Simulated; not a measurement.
# Cu2MoCl5INa, PBE: a self-consistent calculation at fixed positions

Program: an electronic-structure code (development build), plane waves with its own PAW datasets. The cell is a crystal's, with a point defect. It was generated, and needn't be a real material.

## Input

Lengths are in Å, energies in eV and positions fractional. Keys for the starting density, mixing and convergence are left out.

```yaml
crystal:
  lattice:
    - [0.010687, 4.883024, 4.887866]
    - [4.889928, -0.005761, 4.904314]
    - [4.870733, 4.880277, 0.013434]
  atoms:
    - { symbol: Cu, position: [0.753264, 0.756997, 0.743442] }
    - { symbol: Cu, position: [0.251526, 0.241303, 0.257228] }
    - { symbol: Mo, position: [0.505419, 0.504718, 0.491937] }
    - { symbol: Cl, position: [0.271306, 0.739662, 0.72907] }
    - { symbol: I, position: [0.741429, 0.251523, 0.741006] }
    - { symbol: Cl, position: [0.740169, 0.277496, 0.247621] }
    - { symbol: Cl, position: [0.259942, 0.740392, 0.262468] }
    - { symbol: Cl, position: [0.725031, 0.73654, 0.270054] }
    - { symbol: Cl, position: [0.266053, 0.255818, 0.739676] }
    - { symbol: Na, position: [0.003159, 0.003264, 0.004192] }
kpoints:
  mp_grid: { grid: [3, 3, 3], shift: [0.0, 0.0, 0.0] }
magnetization:
  spin_polarized: false
scf:
  occupations: { method: fermi_dirac }
  lower_state_search: "off"
hamiltonian:
  pseudopotentials: { kind: paw }
  xc: pbe
basis:
  ecutwfc: 420
```

## Result

- Free energy: -32604.3115 eV per cell, -3260.4311 eV per atom (its zero depends on the PAW datasets)
- Energy extrapolated to zero smearing: -32604.2096 eV per cell
- Valence electrons: 113
- k-points at the start of the run: 14
- Spin: not polarised

Electrons near each atom are the smooth valence density's integral over a sphere (radii in Å: Cu 1.40, Mo 1.40, Cl 1.28, I 1.40, Na 1.40). The spheres may overlap, only waves up to 11 Å⁻¹ are summed, and the values aren't ionic charges.

| Atom | Electrons |
|---|---|
| Cu 1 | 17.78 |
| Cu 2 | 17.78 |
| Mo 3 | 13.17 |
| Cl 4 | 6.29 |
| I 5 | 15.30 |
| Cl 6 | 6.30 |
| Cl 7 | 6.28 |
| Cl 8 | 6.34 |
| Cl 9 | 6.26 |
| Na 10 | 8.57 |

Long-wave Fourier components of the smooth valence density, as its integral over the cell times exp(-iG·r), in electrons:

| h k l | d, Å | Re | Im |
|---|---|---|---|
| 0 1 0 | 5.654 | -4.35 | -8.37 |
| 1 1 1 | 5.645 | -7.85 | 8.10 |
| 1 0 0 | 5.629 | -7.05 | 8.74 |
| 0 0 1 | 5.625 | -8.03 | 7.79 |
| 1 1 0 | 4.889 | 3.94 | -1.62 |
| 1 0 1 | 4.885 | -12.6 | 0.01 |
| 0 1 1 | 4.875 | 3.87 | 0.02 |
| 1 2 1 | 3.463 | 45.4 | -0.08 |
| 0 1 -1 | 3.457 | 30.9 | -1.74 |
| 2 1 1 | 3.454 | 31.3 | -3.91 |
| 1 -1 0 | 3.454 | 31.1 | -1.02 |
| 1 1 2 | 3.447 | 31.2 | -2.46 |
| 1 0 -1 | 3.442 | 45.4 | -0.66 |
| 1 2 0 | 2.953 | -3.09 | -5.96 |

This state isn't known to be the ground state.
